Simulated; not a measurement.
# H2BaGa2, CAM-B3LYP: a self-consistent calculation at fixed positions

Program: an electronic-structure code (development build), plane waves with its own PAW datasets. The cell is strained, with displaced atoms. It was generated, and needn't be a real material.

## Input

Lengths are in Å, energies in eV and positions fractional. Keys for the starting density, mixing and convergence are left out.

```yaml
crystal:
  lattice:
    - [2.31453, 3.926045, 0.001901]
    - [-2.236971, 3.881267, 0.048248]
    - [-0.050138, 0.031322, 4.931216]
  atoms:
    - { symbol: H, position: [0.335332, 0.338153, 0.120612] }
    - { symbol: H, position: [0.662559, 0.673978, 0.87934] }
    - { symbol: Ba, position: [0.006487, 0.986789, 0.004124] }
    - { symbol: Ga, position: [0.341283, 0.326071, 0.466244] }
    - { symbol: Ga, position: [0.658115, 0.674864, 0.536651] }
kpoints:
  mp_grid: { grid: [3, 3, 3], shift: [0, 0, 0] }
magnetization:
  spin_polarized: false
scf:
  occupations: { method: fermi_dirac }
hamiltonian:
  pseudopotentials: { kind: paw }
  xc: cam_b3lyp
basis:
  ecutwfc: 420
```

## Result

The hybrid ran on the mesh above. Its free energy and density were then corrected to a 5×5×4 mesh, by adding the change that a BLYP run showed between the two meshes.

- Free energy: -13595.7849 eV per cell, -2719.1570 eV per atom (its zero depends on the PAW datasets)
- Valence electrons: 38
- k-points at the start of the run: 14
- Spin: not polarised

Electrons near each atom are the smooth valence density's integral over a sphere (radii in Å: H 0.66, Ba 1.40, Ga 1.40). The spheres may overlap, only waves up to 11 Å⁻¹ are summed, and the values aren't ionic charges.

| Atom | Electrons |
|---|---|
| H 1 | 0.70 |
| H 2 | 0.70 |
| Ba 3 | 7.33 |
| Ga 4 | 12.16 |
| Ga 5 | 12.17 |

Long-wave Fourier components of the smooth valence density, as its integral over the cell times exp(-iG·r), in electrons:

| h k l | d, Å | Re | Im |
|---|---|---|---|
| 0 0 1 | 4.930 | -14.2 | 0.03 |
| 1 0 0 | 3.966 | -7.08 | -0.24 |
| 1 1 0 | 3.903 | -6.09 | 0.25 |
| 0 1 0 | 3.897 | -5.32 | 0.48 |
| 1 0 -1 | 3.107 | 17.2 | 0.09 |
| 0 1 1 | 3.094 | 6.80 | 0.20 |
| 1 1 1 | 3.080 | 16.4 | -0.08 |
| 1 0 1 | 3.073 | 8.49 | -0.29 |
| 1 1 -1 | 3.041 | 7.46 | 0.33 |
| 0 1 -1 | 3.022 | 15.5 | 0.43 |
| 0 0 2 | 2.465 | 17.0 | -0.38 |
| 2 1 0 | 2.278 | 18.0 | -0.01 |
| 1 -1 0 | 2.275 | 17.9 | -0.08 |
| 1 2 0 | 2.240 | 17.7 | 0.06 |

This state isn't known to be the ground state.
